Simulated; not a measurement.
# F3Sn2Rb2, r2SCAN: a self-consistent calculation at fixed positions

Program: an electronic-structure code (development build), plane waves with its own PAW datasets. The cell is a known structure type with other elements put in, at an estimated volume. It was generated, and needn't be a real material.

## Input

Lengths are in Å, energies in eV and positions fractional. Keys for the starting density, mixing and convergence are left out.

```yaml
crystal:
  lattice:
    - [3.123798, 5.410577, 0.0]
    - [-3.123798, 5.410577, 0.0]
    - [0.0, -3.607048, 5.167325]
  atoms:
    - { symbol: F, position: [0.0, 0.0, 0.5] }
    - { symbol: F, position: [0.5, 0.0, 0.5] }
    - { symbol: F, position: [0.0, 0.5, 0.5] }
    - { symbol: Sn, position: [0.2351, 0.2351, 0.7053] }
    - { symbol: Sn, position: [0.7649, 0.7649, 0.2947] }
    - { symbol: Rb, position: [0.0, 0.0, 0.0] }
    - { symbol: Rb, position: [0.5, 0.5, 0.5] }
kpoints:
  mp_grid: { grid: [4, 4, 4], shift: [0.0, 0.0, 0.5] }
magnetization:
  spin_polarized: false
scf:
  occupations: { method: fermi_dirac }
  lower_state_search: "off"
hamiltonian:
  pseudopotentials: { kind: paw }
  xc: r2scan
basis:
  ecutwfc: 500
```

## Result

- Free energy: -21062.8182 eV per cell, -3008.9740 eV per atom (its zero depends on the PAW datasets)
- Energy extrapolated to zero smearing: -21062.7561 eV per cell
- Valence electrons: 67
- k-points at the start of the run: 10
- Spin: not polarised

Electrons near each atom are the smooth valence density's integral over a sphere (radii in Å: F 0.96, Sn 1.40, Rb 1.40). The spheres may overlap, only waves up to 11 Å⁻¹ are summed, and the values aren't ionic charges.

| Atom | Electrons |
|---|---|
| F 1 | 6.77 |
| F 2 | 6.77 |
| F 3 | 6.77 |
| Sn 4 | 12.31 |
| Sn 5 | 12.31 |
| Rb 6 | 7.47 |
| Rb 7 | 7.48 |

Long-wave Fourier components of the smooth valence density, as its integral over the cell times exp(-iG·r), in electrons:

| h k l | d, Å | Re | Im |
|---|---|---|---|
| 0 0 1 | 5.167 | -25.1 | 0.00 |
| 0 1 0 | 5.108 | 8.37 | 0.00 |
| 1 0 0 | 5.108 | 8.37 | 0.00 |
| 1 1 -1 | 5.108 | 8.37 | 0.00 |
| 0 1 -1 | 4.437 | -15.0 | 0.00 |
| 1 0 -1 | 4.437 | -15.0 | 0.00 |
| 1 1 0 | 4.437 | -15.0 | 0.00 |
| 0 1 1 | 3.151 | 19.0 | 0.00 |
| 1 0 1 | 3.151 | 19.0 | 0.00 |
| 1 1 -2 | 3.151 | 19.0 | 0.00 |
| 1 2 -1 | 3.124 | 19.9 | 0.00 |
| 1 -1 0 | 3.124 | 19.9 | 0.00 |
| 2 1 -1 | 3.124 | 19.9 | 0.00 |
| 0 1 -2 | 2.690 | 11.5 | 0.00 |

This state isn't known to be the ground state.
